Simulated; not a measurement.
# GaAg3, PBE with spin-orbit coupling: a self-consistent calculation at fixed positions

Program: an electronic-structure code (development build), plane waves with its own PAW datasets. The cell is a crystal's, with a point defect. It was generated, and needn't be a real material.

## Input

Lengths are in Å, energies in eV and positions fractional. Keys for the starting density, mixing and convergence are left out.

```yaml
crystal:
  lattice:
    - [4.006242, -0.043642, -0.016395]
    - [-0.043642, 3.808012, 0.04029]
    - [-0.016395, 0.04029, 4.067262]
  atoms:
    - { symbol: Ga, position: [0.983872, 0.012954, 0.991021] }
    - { symbol: Ag, position: [0.00193, 0.495111, 0.507992] }
    - { symbol: Ag, position: [0.519454, 0.997138, 0.508737] }
    - { symbol: Ag, position: [0.493841, 0.51118, 0.006133] }
kpoints:
  mp_grid: { grid: [5, 5, 5], shift: [0.5, 0.0, 0.5] }
magnetization:
  noncollinear: true
  spin_orbit: true
scf:
  occupations: { method: fermi_dirac, width: 0.0161 }
hamiltonian:
  pseudopotentials: { kind: paw_fr }
  xc: pbe
basis:
  ecutwfc: 420
```

## Result

- Free energy: -26561.4513 eV per cell, -6640.3628 eV per atom (its zero depends on the PAW datasets)
- Energy extrapolated to zero smearing: -26561.4509 eV per cell
- Valence electrons: 70
- k-points at the start of the run: 63
- Spin: spinor wavefunctions, with every site's spin moment under 0.01 μB

Electrons near each atom are the smooth valence density's integral over a sphere (radii in Å: Ga 1.40, Ag 1.40). The spheres may overlap, only waves up to 11 Å⁻¹ are summed, and the values aren't ionic charges.

| Atom | Electrons |
|---|---|
| Ga 1 | 12.07 |
| Ag 2 | 18.26 |
| Ag 3 | 18.27 |
| Ag 4 | 18.24 |

Long-wave Fourier components of the smooth valence density, as its integral over the cell times exp(-iG·r), in electrons:

| h k l | d, Å | Re | Im |
|---|---|---|---|
| 0 0 1 | 4.066 | -4.59 | 1.59 |
| 1 0 0 | 4.005 | -4.49 | 2.12 |
| 0 1 0 | 3.807 | -4.41 | 0.01 |
| 1 0 -1 | 2.865 | -3.34 | -1.84 |
| 1 0 1 | 2.843 | -3.59 | -0.01 |
| 0 1 1 | 2.808 | -3.18 | 1.30 |
| 1 -1 0 | 2.791 | -3.32 | 5.07 |
| 0 1 -1 | 2.751 | -3.25 | -0.71 |
| 1 1 0 | 2.729 | -3.07 | 0.80 |
| 1 -1 -1 | 2.323 | 37.5 | 1.66 |
| 1 -1 1 | 2.279 | 36.5 | -0.32 |
| 1 1 1 | 2.276 | 36.8 | -1.97 |
| 1 1 -1 | 2.256 | 36.6 | -0.02 |
| 0 0 2 | 2.033 | 32.4 | -1.66 |

This state isn't known to be the ground state.
